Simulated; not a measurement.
# SP, a composed functional: a self-consistent calculation at fixed positions

Program: an electronic-structure code (development build), plane waves with its own PAW datasets. The system is an isolated atom, molecule or cluster in a periodic box.

## Input

Lengths are in Å, energies in eV and positions fractional. Keys for the starting density, mixing and convergence are left out.

```yaml
crystal:
  lattice:
    - [12.148842, 0.0, 0.0]
    - [0.0, 12.148842, 0.0]
    - [0.0, 0.0, 12.148842]
  atoms:
    - { symbol: S, position: [0.5, 0.5, 0.419487678], spin: 1.0 }
    - { symbol: P, position: [0.5, 0.5, 0.580512322], spin: 1.0 }
kpoints:
  mp_grid: { grid: [1, 1, 1], shift: [0.0, 0.0, 0.0] }
magnetization:
  spin_polarized: true
scf:
  occupations: { method: fermi_dirac, width: 0.0239 }
hamiltonian:
  pseudopotentials: { kind: paw }
  xc: { exchange: r2scan, correlation: pbesol }
basis:
  ecutwfc: 500
total_charge: 1
```

## Result

- Free energy: -1661.7075 eV per cell, -830.8538 eV per atom (its zero depends on the PAW datasets)
- Energy extrapolated to zero smearing: -1661.7075 eV per cell
- Valence electrons: 10
- k-points at the start of the run: 1
- Spin: collinear, with every site's spin moment under 0.01 μB

Electrons near each atom are the smooth valence density's integral over a sphere (radii in Å: S 1.32, P 1.39). The spheres may overlap, only waves up to 11 Å⁻¹ are summed, and the values aren't ionic charges.

| Atom | Electrons |
|---|---|
| S 1 | 5.13 |
| P 2 | 4.11 |

Long-wave Fourier components of the smooth valence density, as its integral over the cell times exp(-iG·r), in electrons:

| h k l | d, Å | Re | Im |
|---|---|---|---|
| 0 0 1 | 12.149 | -8.37 | -0.63 |
| 0 1 0 | 12.149 | -9.48 | 0.00 |
| 1 0 0 | 12.149 | -9.48 | 0.00 |
| 0 1 1 | 8.591 | 7.93 | 0.61 |
| 0 1 -1 | 8.591 | 7.93 | -0.61 |
| 1 0 1 | 8.591 | 7.93 | 0.61 |
| 1 0 -1 | 8.591 | 7.93 | -0.61 |
| 1 1 0 | 8.591 | 8.99 | 0.00 |
| 1 -1 0 | 8.591 | 8.99 | 0.00 |
| 1 1 1 | 7.014 | -7.52 | -0.59 |
| 1 1 -1 | 7.014 | -7.52 | 0.59 |
| 1 -1 1 | 7.014 | -7.52 | -0.59 |
| 1 -1 -1 | 7.014 | -7.52 | 0.59 |
| 0 0 2 | 6.074 | 4.53 | 1.08 |

This state isn't known to be the ground state.
